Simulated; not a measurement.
# C6Sn8, a composed functional: a self-consistent calculation at fixed positions

Program: an electronic-structure code (development build), plane waves with its own PAW datasets. The cell is a known structure type with other elements put in, at an estimated volume. It was generated, and needn't be a real material.

## Input

Lengths are in Å, energies in eV and positions fractional. Keys for the starting density, mixing and convergence are left out.

```yaml
crystal:
  lattice:
    - [0.0, 4.515027, 4.515027]
    - [4.515027, 0.0, 4.515027]
    - [4.515027, 4.515027, 0.0]
  atoms:
    - { symbol: C, position: [0.625, 0.625, 0.625] }
    - { symbol: C, position: [0.125, 0.625, 0.625] }
    - { symbol: C, position: [0.625, 0.625, 0.125] }
    - { symbol: C, position: [0.625, 0.125, 0.625] }
    - { symbol: Sn, position: [0.3808, 0.3808, 0.3808] }
    - { symbol: Sn, position: [0.3924, 0.8692, 0.8692] }
    - { symbol: Sn, position: [0.3808, 0.3808, 0.8576] }
    - { symbol: Sn, position: [0.8692, 0.3924, 0.8692] }
    - { symbol: Sn, position: [0.8576, 0.3808, 0.3808] }
    - { symbol: Sn, position: [0.8692, 0.8692, 0.8692] }
    - { symbol: Sn, position: [0.3808, 0.8576, 0.3808] }
    - { symbol: Sn, position: [0.8692, 0.8692, 0.3924] }
    - { symbol: C, position: [0.0, 0.0, 0.0] }
    - { symbol: C, position: [0.25, 0.25, 0.25] }
kpoints:
  mp_grid: { grid: [4, 4, 4], shift: [0.0, 0.0, 0.0] }
magnetization:
  spin_polarized: false
scf:
  occupations: { method: cold, width: 0.0104 }
  lower_state_search: "off"
hamiltonian:
  pseudopotentials: { kind: paw }
  xc: { exchange: { pbe: 0.47, rpw86: 0.53 }, correlation: pbesol }
basis:
  ecutwfc: 420
```

## Result

- Free energy: -49971.0557 eV per cell, -3569.3611 eV per atom (its zero depends on the PAW datasets)
- Energy extrapolated to zero smearing: -49971.0554 eV per cell
- Valence electrons: 136
- k-points at the start of the run: 8
- Spin: not polarised

Electrons near each atom are the smooth valence density's integral over a sphere (radii in Å: C 1.06, Sn 1.40). The spheres may overlap, only waves up to 11 Å⁻¹ are summed, and the values aren't ionic charges.

| Atom | Electrons |
|---|---|
| C 1 | 4.06 |
| C 2 | 4.06 |
| C 3 | 4.06 |
| C 4 | 4.06 |
| Sn 5 | 12.85 |
| Sn 6 | 12.85 |
| Sn 7 | 12.85 |
| Sn 8 | 12.85 |
| Sn 9 | 12.85 |
| Sn 10 | 12.85 |
| Sn 11 | 12.85 |
| Sn 12 | 12.85 |
| C 13 | 4.11 |
| C 14 | 4.11 |

Long-wave Fourier components of the smooth valence density, as its integral over the cell times exp(-iG·r), in electrons:

| h k l | d, Å | Re | Im |
|---|---|---|---|
| 0 0 1 | 5.213 | -4.86 | 4.86 |
| 0 1 0 | 5.213 | -4.86 | 4.86 |
| 1 0 0 | 5.213 | -4.86 | 4.86 |
| 1 1 1 | 5.213 | -4.86 | -4.86 |
| 0 1 -1 | 3.193 | 5.58 | 0.00 |
| 1 0 -1 | 3.193 | 5.58 | 0.00 |
| 1 1 2 | 3.193 | 5.58 | 0.00 |
| 1 2 1 | 3.193 | 5.58 | 0.00 |
| 1 -1 0 | 3.193 | 5.58 | 0.00 |
| 2 1 1 | 3.193 | 5.58 | 0.00 |
| 0 1 2 | 2.723 | 4.56 | 4.56 |
| 0 2 1 | 2.723 | 4.56 | 4.56 |
| 1 0 2 | 2.723 | 4.56 | 4.56 |
| 1 1 -1 | 2.723 | 4.56 | -4.56 |

This state isn't known to be the ground state.
